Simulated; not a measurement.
# Th2Cl8, Hartree-Fock: a self-consistent calculation at fixed positions

Program: an electronic-structure code (development build), plane waves with its own PAW datasets. The cell matches entry 4031205 of the Crystallography Open Database, at 0.979 times its volume per atom.

## Input

Lengths are in Å, energies in eV and positions fractional. Keys for the starting density, mixing and convergence are left out.

```yaml
crystal:
  lattice:
    - [-4.215795, 4.215795, 3.715321]
    - [4.215795, -4.215795, 3.715321]
    - [4.215795, 4.215795, -3.715321]
  atoms:
    - { symbol: Th, position: [0.125, 0.875, 0.25] }
    - { symbol: Th, position: [0.875, 0.125, 0.75] }
    - { symbol: Cl, position: [0.356, 0.795, 0.561] }
    - { symbol: Cl, position: [0.795, 0.734, 0.439] }
    - { symbol: Cl, position: [0.734, 0.795, 0.939] }
    - { symbol: Cl, position: [0.795, 0.356, 0.061] }
    - { symbol: Cl, position: [0.644, 0.205, 0.439] }
    - { symbol: Cl, position: [0.205, 0.644, 0.939] }
    - { symbol: Cl, position: [0.266, 0.205, 0.061] }
    - { symbol: Cl, position: [0.205, 0.266, 0.561] }
kpoints:
  mp_grid: { grid: [2, 2, 2], shift: [0, 0, 0] }
magnetization:
  spin_polarized: false
scf:
  occupations: { method: fermi_dirac, width: 0.0694 }
hamiltonian:
  pseudopotentials: { kind: paw }
  xc: hf
basis:
  ecutwfc: 420
```

## Result

The hybrid ran on the mesh above. Its free energy and density were then corrected to a 3×3×3 mesh, by adding the change that a PBE run showed between the two meshes.

- Free energy: -34698.9626 eV per cell, -3469.8963 eV per atom (its zero depends on the PAW datasets)
- Valence electrons: 80
- k-points at the start of the run: 4
- Spin: not polarised

Electrons near each atom are the smooth valence density's integral over a sphere (radii in Å: Th 1.40, Cl 1.28). The spheres may overlap, only waves up to 11 Å⁻¹ are summed, and the values aren't ionic charges.

| Atom | Electrons |
|---|---|
| Th 1 | 8.19 |
| Th 2 | 8.19 |
| Cl 3 | 6.36 |
| Cl 4 | 6.36 |
| Cl 5 | 6.36 |
| Cl 6 | 6.36 |
| Cl 7 | 6.36 |
| Cl 8 | 6.36 |
| Cl 9 | 6.36 |
| Cl 10 | 6.36 |

Long-wave Fourier components of the smooth valence density, as its integral over the cell times exp(-iG·r), in electrons:

| h k l | d, Å | Re | Im |
|---|---|---|---|
| 0 1 0 | 5.575 | 9.29 | 0.00 |
| 0 1 -1 | 5.575 | -9.29 | 0.00 |
| 1 0 0 | 5.575 | 9.29 | 0.00 |
| 1 0 -1 | 5.575 | 9.29 | 0.00 |
| 1 -1 1 | 4.216 | -17.5 | 0.00 |
| 1 -1 -1 | 4.216 | 17.5 | 0.00 |
| 0 1 1 | 3.362 | -2.85 | 0.00 |
| 0 1 -2 | 3.362 | 2.85 | 0.00 |
| 1 0 1 | 3.362 | 2.85 | 0.00 |
| 1 0 -2 | 3.362 | 2.85 | 0.00 |
| 1 -2 0 | 3.362 | 2.85 | 0.00 |
| 1 -2 1 | 3.362 | 2.85 | 0.00 |
| 2 -1 0 | 3.362 | 2.85 | 0.00 |
| 2 -1 -1 | 3.362 | -2.85 | 0.00 |

This state isn't known to be the ground state.
